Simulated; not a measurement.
# Ag6Te4Rb2, PBE: a self-consistent calculation at fixed positions

Program: an electronic-structure code (development build), plane waves with its own PAW datasets. The cell is strained, with displaced atoms. It was generated, and needn't be a real material.

## Input

Lengths are in Å, energies in eV and positions fractional. Keys for the starting density, mixing and convergence are left out.

```yaml
crystal:
  lattice:
    - [-0.031138, 4.63442, -0.010353]
    - [8.777413, -2.376378, -0.02525]
    - [3.611629, -0.00528, -8.577868]
  atoms:
    - { symbol: Ag, position: [0.703112, 0.353075, 0.546388] }
    - { symbol: Ag, position: [0.299652, 0.603951, 0.472143] }
    - { symbol: Te, position: [0.519083, 0.051968, 0.784523] }
    - { symbol: Te, position: [0.47116, 0.959563, 0.22432] }
    - { symbol: Te, position: [0.208751, 0.418713, 0.278923] }
    - { symbol: Te, position: [0.709058, 0.586231, 0.715433] }
    - { symbol: Ag, position: [0.059508, 0.117253, 0.605519] }
    - { symbol: Ag, position: [0.938523, 0.877885, 0.396341] }
    - { symbol: Rb, position: [0.123048, 0.261373, 0.95558] }
    - { symbol: Rb, position: [0.866953, 0.753749, 0.028728] }
    - { symbol: Ag, position: [0.574857, 0.174031, 0.39086] }
    - { symbol: Ag, position: [0.383587, 0.821298, 0.630622] }
kpoints:
  mp_grid: { grid: [4, 3, 2], shift: [0.5, 0.5, 0.5] }
magnetization:
  spin_polarized: false
scf:
  occupations: { method: fermi_dirac }
  lower_state_search: "off"
hamiltonian:
  pseudopotentials: { kind: paw }
  xc: pbe
basis:
  ecutwfc: 420
```

## Result

- Free energy: -80001.9228 eV per cell, -6666.8269 eV per atom (its zero depends on the PAW datasets)
- Energy extrapolated to zero smearing: -80001.9221 eV per cell
- Valence electrons: 196
- k-points at the start of the run: 12
- Spin: not polarised

Electrons near each atom are the smooth valence density's integral over a sphere (radii in Å: Ag 1.40, Te 1.40, Rb 1.40). The spheres may overlap, only waves up to 11 Å⁻¹ are summed, and the values aren't ionic charges.

| Atom | Electrons |
|---|---|
| Ag 1 | 18.07 |
| Ag 2 | 17.97 |
| Te 3 | 14.17 |
| Te 4 | 14.14 |
| Te 5 | 14.06 |
| Te 6 | 14.08 |
| Ag 7 | 18.01 |
| Ag 8 | 18.00 |
| Rb 9 | 7.46 |
| Rb 10 | 7.46 |
| Ag 11 | 18.04 |
| Ag 12 | 17.98 |

Long-wave Fourier components of the smooth valence density, as its integral over the cell times exp(-iG·r), in electrons:

| h k l | d, Å | Re | Im |
|---|---|---|---|
| 0 0 1 | 8.565 | -74.3 | 4.44 |
| 0 1 0 | 8.063 | 19.4 | -3.36 |
| 0 1 1 | 7.520 | -1.65 | 3.10 |
| 0 1 -1 | 4.979 | 4.99 | 3.09 |
| 0 1 2 | 4.601 | -5.58 | -1.56 |
| 1 -1 0 | 4.471 | -16.4 | 1.04 |
| 1 0 0 | 4.437 | -21.7 | -3.57 |
| 0 2 1 | 4.364 | 30.5 | -2.33 |
| 0 0 2 | 4.283 | 2.65 | -2.04 |
| 1 -1 -1 | 4.144 | 1.18 | -1.39 |
| 1 0 1 | 4.133 | -4.05 | -3.81 |
| 0 2 0 | 4.031 | 3.67 | -1.23 |
| 1 -1 1 | 3.804 | 20.3 | 2.53 |
| 1 0 -1 | 3.771 | 18.8 | 6.71 |

This state isn't known to be the ground state.
